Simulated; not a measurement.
# O8Fe4Mn2Cu2Ti4S8, a composed functional: a self-consistent calculation at fixed positions

Program: an electronic-structure code (development build), plane waves with its own PAW datasets. The cell is a stack of two films. It was generated, and needn't be a real material.

## Input

Lengths are in Å, energies in eV and positions fractional. Keys for the starting density, mixing and convergence are left out.

```yaml
crystal:
  lattice:
    - [6.432181, -0.066836, -0.108931]
    - [3.158209, 5.578055, -0.060021]
    - [-0.196211, -0.011556, 11.543853]
  atoms:
    - { symbol: O, position: [0.650486, 0.084544, 0.162376] }
    - { symbol: O, position: [0.148985, 0.55427, 0.171338] }
    - { symbol: O, position: [0.662395, 0.5188, 0.166034] }
    - { symbol: O, position: [0.849629, 0.714907, 0.321349] }
    - { symbol: O, position: [0.805376, 0.234712, 0.314222] }
    - { symbol: O, position: [0.287507, 0.706593, 0.322765] }
    - { symbol: O, position: [0.078773, 0.10376, 0.159491] }
    - { symbol: O, position: [0.29058, 0.261523, 0.323315] }
    - { symbol: Fe, position: [0.980854, 0.391515, 0.251055] }
    - { symbol: Fe, position: [0.798794, 0.228891, 0.069355] }
    - { symbol: Fe, position: [0.99209, 0.885043, 0.251243] }
    - { symbol: Fe, position: [0.472428, 0.387503, 0.243679] }
    - { symbol: Mn, position: [0.46611, 0.895098, 0.112253] }
    - { symbol: Mn, position: [0.14307, 0.576488, 0.019475] }
    - { symbol: Cu, position: [0.458892, 0.498036, 0.56313] }
    - { symbol: Cu, position: [0.140837, 0.154688, 0.425102] }
    - { symbol: Ti, position: [0.955878, 0.997009, 0.78189] }
    - { symbol: Ti, position: [0.945659, 0.489194, 0.776751] }
    - { symbol: Ti, position: [0.456041, 0.003827, 0.777897] }
    - { symbol: Ti, position: [0.802503, 0.824154, 0.492007] }
    - { symbol: S, position: [0.620931, 0.679312, 0.635986] }
    - { symbol: S, position: [0.289055, 0.832868, 0.914478] }
    - { symbol: S, position: [0.106336, 0.670083, 0.635063] }
    - { symbol: S, position: [0.127057, 0.168468, 0.64709] }
    - { symbol: S, position: [0.621812, 0.148528, 0.630662] }
    - { symbol: S, position: [0.275167, 0.315812, 0.918788] }
    - { symbol: S, position: [0.774292, 0.843978, 0.91387] }
    - { symbol: S, position: [0.811811, 0.327608, 0.918794] }
kpoints:
  mp_grid: { grid: [3, 3, 2], shift: [0.5, 0.0, 0.5] }
magnetization:
  spin_polarized: false
scf:
  occupations: { method: fermi_dirac }
  lower_state_search: "off"
hamiltonian:
  pseudopotentials: { kind: paw }
  xc: { exchange: { slater: 0.46, b88: 0.54 }, correlation: lyp }
basis:
  ecutwfc: 420
```

## Result

- Free energy: -60087.8278 eV per cell, -2145.9939 eV per atom (its zero depends on the PAW datasets)
- Energy extrapolated to zero smearing: -60087.2272 eV per cell
- Valence electrons: 276
- k-points at the start of the run: 9
- Spin: not polarised

Electrons near each atom are the smooth valence density's integral over a sphere (radii in Å: O 0.95, Fe 1.40, Mn 1.40, Cu 1.40, Ti 1.40, S 1.32). The spheres may overlap, only waves up to 11 Å⁻¹ are summed, and the values aren't ionic charges.

| Atom | Electrons |
|---|---|
| O 1 | 5.59 |
| O 2 | 5.70 |
| O 3 | 5.57 |
| O 4 | 5.60 |
| O 5 | 5.54 |
| O 6 | 5.50 |
| O 7 | 5.62 |
| O 8 | 5.60 |
| Fe 9 | 16.41 |
| Fe 10 | 16.68 |
| Fe 11 | 16.20 |
| Fe 12 | 16.23 |
| Mn 13 | 13.93 |
| Mn 14 | 15.49 |
| Cu 15 | 19.04 |
| Cu 16 | 18.48 |
| Ti 17 | 11.12 |
| Ti 18 | 11.21 |
| Ti 19 | 11.24 |
| Ti 20 | 10.84 |
| S 21 | 5.63 |
| S 22 | 5.34 |
| S 23 | 5.53 |
| S 24 | 5.45 |
| S 25 | 5.56 |
| S 26 | 5.88 |
| S 27 | 5.46 |
| S 28 | 5.87 |

Long-wave Fourier components of the smooth valence density, as its integral over the cell times exp(-iG·r), in electrons:

| h k l | d, Å | Re | Im |
|---|---|---|---|
| 0 0 1 | 11.539 | 7.82 | -45.3 |
| 0 0 2 | 5.769 | -32.8 | -19.0 |
| 1 0 0 | 5.628 | 26.1 | -3.60 |
| 0 1 0 | 5.611 | -6.07 | -19.1 |
| 1 1 0 | 5.529 | 8.48 | 5.16 |
| 1 0 -1 | 5.117 | 9.87 | 22.8 |
| 0 1 -1 | 5.051 | 20.6 | -8.31 |
| 1 1 -1 | 5.046 | -2.98 | 17.1 |
| 0 1 1 | 5.041 | -13.8 | 8.24 |
| 1 0 1 | 5.003 | 2.95 | -5.67 |
| 1 1 1 | 4.928 | 2.78 | -9.74 |
| 1 0 -2 | 4.087 | -31.0 | -38.0 |
| 1 1 -2 | 4.054 | -3.43 | 21.6 |
| 0 1 -2 | 4.027 | -10.4 | -6.57 |

This state isn't known to be the ground state.
